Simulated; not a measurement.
# Re3Sb2, LDA: a self-consistent calculation at fixed positions

Program: an electronic-structure code (development build), plane waves with its own PAW datasets. The cell is a known structure type with other elements put in, at an estimated volume. It was generated, and needn't be a real material.

## Input

Lengths are in Å, energies in eV and positions fractional. Keys for the starting density, mixing and convergence are left out.

```yaml
crystal:
  lattice:
    - [2.26435065, 3.9219658, 0.0]
    - [-2.26435065, 3.9219658, 0.0]
    - [0.0, 0.0, 7.15897242]
  atoms:
    - { symbol: Re, position: [0.0, 0.0, 0.0] }
    - { symbol: Sb, position: [0.3333, 0.3334, 0.235] }
    - { symbol: Sb, position: [0.6667, 0.6666, 0.765] }
    - { symbol: Re, position: [0.3333, 0.3334, 0.63] }
    - { symbol: Re, position: [0.6667, 0.6666, 0.37] }
kpoints:
  mp_grid: { grid: [5, 5, 3], shift: [0.0, 0.0, 0.0] }
magnetization:
  spin_polarized: false
scf:
  occupations: { method: fermi_dirac, width: 0.1404 }
  lower_state_search: "off"
hamiltonian:
  pseudopotentials: { kind: paw }
  xc: lda
basis:
  ecutwfc: 420
```

## Result

- Free energy: -44484.5962 eV per cell, -8896.9192 eV per atom (its zero depends on the PAW datasets)
- Energy extrapolated to zero smearing: -44484.2801 eV per cell
- Valence electrons: 75
- k-points at the start of the run: 24
- Spin: not polarised

Electrons near each atom are the smooth valence density's integral over a sphere (radii in Å: Re 1.40, Sb 1.40). The spheres may overlap, only waves up to 11 Å⁻¹ are summed, and the values aren't ionic charges.

| Atom | Electrons |
|---|---|
| Re 1 | 13.10 |
| Sb 2 | 13.16 |
| Sb 3 | 13.16 |
| Re 4 | 13.29 |
| Re 5 | 13.29 |

Long-wave Fourier components of the smooth valence density, as its integral over the cell times exp(-iG·r), in electrons:

| h k l | d, Å | Re | Im |
|---|---|---|---|
| 0 0 1 | 7.159 | -2.44 | 0.00 |
| 0 1 0 | 3.922 | -10.7 | 0.00 |
| 1 1 0 | 3.922 | -10.7 | 0.00 |
| 1 0 0 | 3.922 | -10.7 | 0.00 |
| 0 0 2 | 3.579 | -11.3 | 0.00 |
| 0 1 1 | 3.440 | 9.60 | 0.00 |
| 0 1 -1 | 3.440 | 19.9 | 0.00 |
| 1 1 1 | 3.440 | 19.9 | 0.00 |
| 1 1 -1 | 3.440 | 9.59 | 0.00 |
| 1 0 1 | 3.440 | 9.59 | 0.00 |
| 1 0 -1 | 3.440 | 19.9 | 0.00 |
| 0 1 2 | 2.644 | 0.56 | 0.00 |
| 0 1 -2 | 2.644 | 29.9 | 0.00 |
| 1 1 2 | 2.644 | 29.9 | 0.00 |

This state isn't known to be the ground state.
